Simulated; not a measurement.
# Ag2B8V2K4, LDA: a self-consistent calculation at fixed positions

Program: an electronic-structure code (development build), plane waves with its own PAW datasets. The cell is a known structure type with other elements put in, then strained and with its atoms displaced. It was generated, and needn't be a real material.

## Input

Lengths are in Å, energies in eV and positions fractional. Keys for the starting density, mixing and convergence are left out.

```yaml
crystal:
  lattice:
    - [-5.075373, 0.034474, -0.066685]
    - [2.666651, -0.038765, 9.899975]
    - [2.499293, 5.583088, 0.020945]
  atoms:
    - { symbol: Ag, position: [0.611927, 0.243662, 0.233565] }
    - { symbol: Ag, position: [0.361857, 0.743922, 0.738919] }
    - { symbol: B, position: [0.760732, 0.138808, 0.042749] }
    - { symbol: B, position: [0.371854, 0.134952, 0.464474] }
    - { symbol: B, position: [0.072014, 0.371234, 0.450934] }
    - { symbol: B, position: [0.279351, 0.364255, 0.039034] }
    - { symbol: B, position: [0.252978, 0.878453, 0.953869] }
    - { symbol: B, position: [0.642975, 0.874489, 0.550831] }
    - { symbol: B, position: [0.908954, 0.625259, 0.537815] }
    - { symbol: B, position: [0.719759, 0.633337, 0.962695] }
    - { symbol: V, position: [0.137918, 0.254689, 0.268259] }
    - { symbol: V, position: [0.890926, 0.748624, 0.755134] }
    - { symbol: K, position: [0.054944, 0.111517, 0.755767] }
    - { symbol: K, position: [0.689066, 0.379648, 0.748975] }
    - { symbol: K, position: [0.945787, 0.882562, 0.24542] }
    - { symbol: K, position: [0.325151, 0.611107, 0.270498] }
kpoints:
  mp_grid: { grid: [4, 2, 3], shift: [0.0, 0.5, 0.0] }
magnetization:
  spin_polarized: false
scf:
  occupations: { method: fermi_dirac }
  lower_state_search: "off"
hamiltonian:
  pseudopotentials: { kind: paw }
  xc: lda
basis:
  ecutwfc: 420
```

## Result

- Free energy: -27795.6646 eV per cell, -1737.2290 eV per atom (its zero depends on the PAW datasets)
- Energy extrapolated to zero smearing: -27795.4535 eV per cell
- Valence electrons: 124
- k-points at the start of the run: 12
- Spin: not polarised

Electrons near each atom are the smooth valence density's integral over a sphere (radii in Å: Ag 1.40, B 1.15, V 1.40, K 1.40). The spheres may overlap, only waves up to 11 Å⁻¹ are summed, and the values aren't ionic charges.

| Atom | Electrons |
|---|---|
| Ag 1 | 18.52 |
| Ag 2 | 18.46 |
| B 3 | 2.52 |
| B 4 | 2.52 |
| B 5 | 2.54 |
| B 6 | 2.49 |
| B 7 | 2.44 |
| B 8 | 2.42 |
| B 9 | 2.51 |
| B 10 | 2.47 |
| V 11 | 13.32 |
| V 12 | 13.19 |
| K 13 | 7.98 |
| K 14 | 7.96 |
| K 15 | 7.95 |
| K 16 | 7.96 |

Long-wave Fourier components of the smooth valence density, as its integral over the cell times exp(-iG·r), in electrons:

| h k l | d, Å | Re | Im |
|---|---|---|---|
| 0 1 0 | 9.864 | -0.33 | -0.52 |
| 0 0 1 | 5.600 | -0.86 | 0.24 |
| 0 2 0 | 4.932 | -51.6 | -1.88 |
| 0 1 -1 | 4.878 | 40.0 | -1.53 |
| 0 1 1 | 4.861 | -37.3 | -2.08 |
| 1 -1 0 | 4.548 | 0.99 | -2.20 |
| 1 -1 -1 | 4.500 | -1.66 | -0.73 |
| 1 0 0 | 4.496 | 0.48 | -2.65 |
| 1 0 -1 | 4.457 | -0.01 | 0.08 |
| 1 -2 0 | 3.841 | 15.9 | -0.42 |
| 1 -2 -1 | 3.808 | 18.3 | -2.68 |
| 1 1 0 | 3.749 | 16.8 | 3.51 |
| 1 1 -1 | 3.730 | -15.6 | -1.78 |
| 0 2 -1 | 3.709 | -0.70 | 0.80 |

This state isn't known to be the ground state.
